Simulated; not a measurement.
# AuCs, LDA: a self-consistent calculation at fixed positions

Program: an electronic-structure code (development build), plane waves with its own PAW datasets. The cell matches entry 1517937 of the Crystallography Open Database, at 0.972 times its volume per atom.

## Input

Lengths are in Å, energies in eV and positions fractional. Keys for the starting density, mixing and convergence are left out.

```yaml
crystal:
  lattice:
    - [4.217536, 0.0, 0.0]
    - [0.0, 4.217536, 0.0]
    - [0.0, 0.0, 4.217536]
  atoms:
    - { symbol: Au, position: [0.0, 0.0, 0.0] }
    - { symbol: Cs, position: [0.5, 0.5, 0.5] }
kpoints:
  mp_grid: { grid: [4, 4, 4], shift: [0.0, 0.0, 0.0] }
magnetization:
  spin_polarized: false
scf:
  occupations: { method: fermi_dirac }
  lower_state_search: "off"
hamiltonian:
  pseudopotentials: { kind: paw }
  xc: lda
basis:
  ecutwfc: 420
```

## Result

- Free energy: -18370.1215 eV per cell, -9185.0607 eV per atom (its zero depends on the PAW datasets)
- Energy extrapolated to zero smearing: -18370.1210 eV per cell
- Valence electrons: 28
- k-points at the start of the run: 10
- Spin: not polarised

Electrons near each atom are the smooth valence density's integral over a sphere (radii in Å: Au 1.40, Cs 1.40). The spheres may overlap, only waves up to 11 Å⁻¹ are summed, and the values aren't ionic charges.

| Atom | Electrons |
|---|---|
| Au 1 | 17.75 |
| Cs 2 | 6.67 |

Long-wave Fourier components of the smooth valence density, as its integral over the cell times exp(-iG·r), in electrons:

| h k l | d, Å | Re | Im |
|---|---|---|---|
| 0 0 1 | 4.218 | 9.90 | 0.00 |
| 0 1 0 | 4.218 | 9.90 | 0.00 |
| 1 0 0 | 4.218 | 9.90 | 0.00 |
| 0 1 1 | 2.982 | 14.6 | 0.00 |
| 0 1 -1 | 2.982 | 14.6 | 0.00 |
| 1 0 1 | 2.982 | 14.6 | 0.00 |
| 1 0 -1 | 2.982 | 14.6 | 0.00 |
| 1 1 0 | 2.982 | 14.6 | 0.00 |
| 1 -1 0 | 2.982 | 14.6 | 0.00 |
| 1 1 1 | 2.435 | 7.67 | 0.00 |
| 1 1 -1 | 2.435 | 7.67 | 0.00 |
| 1 -1 1 | 2.435 | 7.67 | 0.00 |
| 1 -1 -1 | 2.435 | 7.67 | 0.00 |
| 0 0 2 | 2.109 | 8.57 | 0.00 |

This state isn't known to be the ground state.
